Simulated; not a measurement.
# Te4Th2I4, PBE: a self-consistent calculation at fixed positions

Program: an electronic-structure code (development build), plane waves with its own PAW datasets. The cell is strained, with displaced atoms. It was generated, and needn't be a real material.

## Input

Lengths are in Å, energies in eV and positions fractional. Keys for the starting density, mixing and convergence are left out.

```yaml
crystal:
  lattice:
    - [7.95771, -0.138426, 0.104317]
    - [4.108695, -7.216053, -0.089693]
    - [2.820579, -0.193272, -7.281526]
  atoms:
    - { symbol: Te, position: [0.13368, 0.006257, 0.652689] }
    - { symbol: Te, position: [0.867395, 0.997063, 0.345019] }
    - { symbol: Th, position: [0.142692, 0.721113, 0.010566] }
    - { symbol: Th, position: [0.859458, 0.277375, 0.005422] }
    - { symbol: Te, position: [0.653823, 0.004495, 0.120709] }
    - { symbol: Te, position: [0.347009, 0.005305, 0.886634] }
    - { symbol: I, position: [0.432508, 0.586112, 0.261447] }
    - { symbol: I, position: [0.971765, 0.587115, 0.748817] }
    - { symbol: I, position: [0.558766, 0.414346, 0.740952] }
    - { symbol: I, position: [0.02207, 0.416109, 0.253206] }
kpoints:
  mp_grid: { grid: [3, 3, 3], shift: [0.5, 0.5, 0.5] }
magnetization:
  spin_polarized: false
scf:
  occupations: { method: fermi_dirac }
  lower_state_search: "off"
hamiltonian:
  pseudopotentials: { kind: paw }
  xc: pbe
basis:
  ecutwfc: 420
```

## Result

- Free energy: -84448.6589 eV per cell, -8444.8659 eV per atom (its zero depends on the PAW datasets)
- Energy extrapolated to zero smearing: -84448.6525 eV per cell
- Valence electrons: 156
- k-points at the start of the run: 14
- Spin: not polarised

Electrons near each atom are the smooth valence density's integral over a sphere (radii in Å: Te 1.40, Th 1.40, I 1.40). The spheres may overlap, only waves up to 11 Å⁻¹ are summed, and the values aren't ionic charges.

| Atom | Electrons |
|---|---|
| Te 1 | 14.05 |
| Te 2 | 14.11 |
| Th 3 | 8.44 |
| Th 4 | 8.44 |
| Te 5 | 14.07 |
| Te 6 | 14.05 |
| I 7 | 15.12 |
| I 8 | 15.10 |
| I 9 | 15.10 |
| I 10 | 15.11 |

Long-wave Fourier components of the smooth valence density, as its integral over the cell times exp(-iG·r), in electrons:

| h k l | d, Å | Re | Im |
|---|---|---|---|
| 0 0 1 | 7.314 | 21.6 | -1.49 |
| 0 1 0 | 7.139 | 1.35 | -0.89 |
| 1 1 0 | 6.662 | 15.9 | 0.77 |
| 1 0 0 | 6.559 | 16.2 | -0.29 |
| 1 1 1 | 6.009 | 5.56 | -0.98 |
| 1 0 1 | 5.779 | 5.74 | -0.90 |
| 0 1 1 | 5.214 | 4.75 | -0.83 |
| 0 1 -1 | 5.010 | 2.91 | -0.15 |
| 1 0 -1 | 4.306 | -23.5 | 0.64 |
| 1 1 -1 | 4.273 | -26.8 | 1.38 |
| 1 2 0 | 4.047 | -13.0 | -0.03 |
| 1 -1 0 | 3.978 | -11.6 | -0.25 |
| 1 2 1 | 3.932 | 35.6 | 0.24 |
| 2 1 1 | 3.919 | 1.95 | -0.03 |

This state isn't known to be the ground state.
